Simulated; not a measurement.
# Ru2LiO6Ag3, PBE: a self-consistent calculation at fixed positions

Program: an electronic-structure code (development build), plane waves with its own PAW datasets. The cell is strained, with displaced atoms. It was generated, and needn't be a real material.

## Input

Lengths are in Å, energies in eV and positions fractional. Keys for the starting density, mixing and convergence are left out.

```yaml
crystal:
  lattice:
    - [2.56159, 4.449433, 0.004905]
    - [2.536295, -4.434803, 0.0195]
    - [1.695233, 0.015098, -6.172598]
  atoms:
    - { symbol: Ru, position: [0.322825, 0.666974, 0.999691] }
    - { symbol: Ru, position: [0.667836, 0.361884, 0.998867] }
    - { symbol: Li, position: [0.992944, 0.991612, 0.003545] }
    - { symbol: O, position: [0.367821, 0.371569, 0.838479] }
    - { symbol: O, position: [0.596744, 0.597173, 0.146542] }
    - { symbol: O, position: [0.686098, 0.044485, 0.82795] }
    - { symbol: O, position: [0.926432, 0.284818, 0.169118] }
    - { symbol: O, position: [0.275927, 0.941607, 0.155277] }
    - { symbol: O, position: [0.067356, 0.725812, 0.83657] }
    - { symbol: Ag, position: [0.7883, 0.149647, 0.510559] }
    - { symbol: Ag, position: [0.182206, 0.824431, 0.476462] }
    - { symbol: Ag, position: [0.523326, 0.50936, 0.512482] }
kpoints:
  mp_grid: { grid: [4, 4, 3], shift: [0.0, 0.5, 0.0] }
magnetization:
  spin_polarized: false
scf:
  occupations: { method: fermi_dirac }
  lower_state_search: "off"
hamiltonian:
  pseudopotentials: { kind: paw }
  xc: pbe
basis:
  ecutwfc: 420
```

## Result

- Free energy: -38131.3682 eV per cell, -3177.6140 eV per atom (its zero depends on the PAW datasets)
- Energy extrapolated to zero smearing: -38131.2135 eV per cell
- Valence electrons: 128
- k-points at the start of the run: 24
- Spin: not polarised

Electrons near each atom are the smooth valence density's integral over a sphere (radii in Å: Ru 1.40, Li 1.40, O 0.95, Ag 1.40). The spheres may overlap, only waves up to 11 Å⁻¹ are summed, and the values aren't ionic charges.

| Atom | Electrons |
|---|---|
| Ru 1 | 16.17 |
| Ru 2 | 16.14 |
| Li 3 | 3.97 |
| O 4 | 5.73 |
| O 5 | 5.84 |
| O 6 | 5.74 |
| O 7 | 5.70 |
| O 8 | 5.77 |
| O 9 | 5.74 |
| Ag 10 | 18.28 |
| Ag 11 | 18.18 |
| Ag 12 | 18.14 |

Long-wave Fourier components of the smooth valence density, as the integral over the cell of the density times exp(-iG·r), in electrons:

| h k l | d, Å | Re | Im |
|---|---|---|---|
| 0 0 1 | 6.181 | -2.73 | 0.56 |
| 1 -1 0 | 4.442 | -14.7 | -3.57 |
| 1 0 0 | 4.314 | -15.5 | 1.89 |
| 0 1 0 | 4.297 | -10.8 | 3.27 |
| 1 0 1 | 3.994 | -6.88 | -6.86 |
| 0 1 1 | 3.973 | -9.71 | -1.03 |
| 1 -1 1 | 3.613 | -6.40 | 1.16 |
| 1 -1 -1 | 3.601 | -1.84 | -2.40 |
| 1 0 -1 | 3.209 | -2.00 | -1.45 |
| 0 1 -1 | 3.206 | -12.3 | 0.23 |
| 0 0 2 | 3.090 | 47.4 | -0.42 |
| 1 0 2 | 2.840 | -5.12 | 5.64 |
| 0 1 2 | 2.830 | -12.9 | 6.41 |
| 2 -1 0 | 2.543 | -30.9 | 0.69 |

This state isn't known to be the ground state.
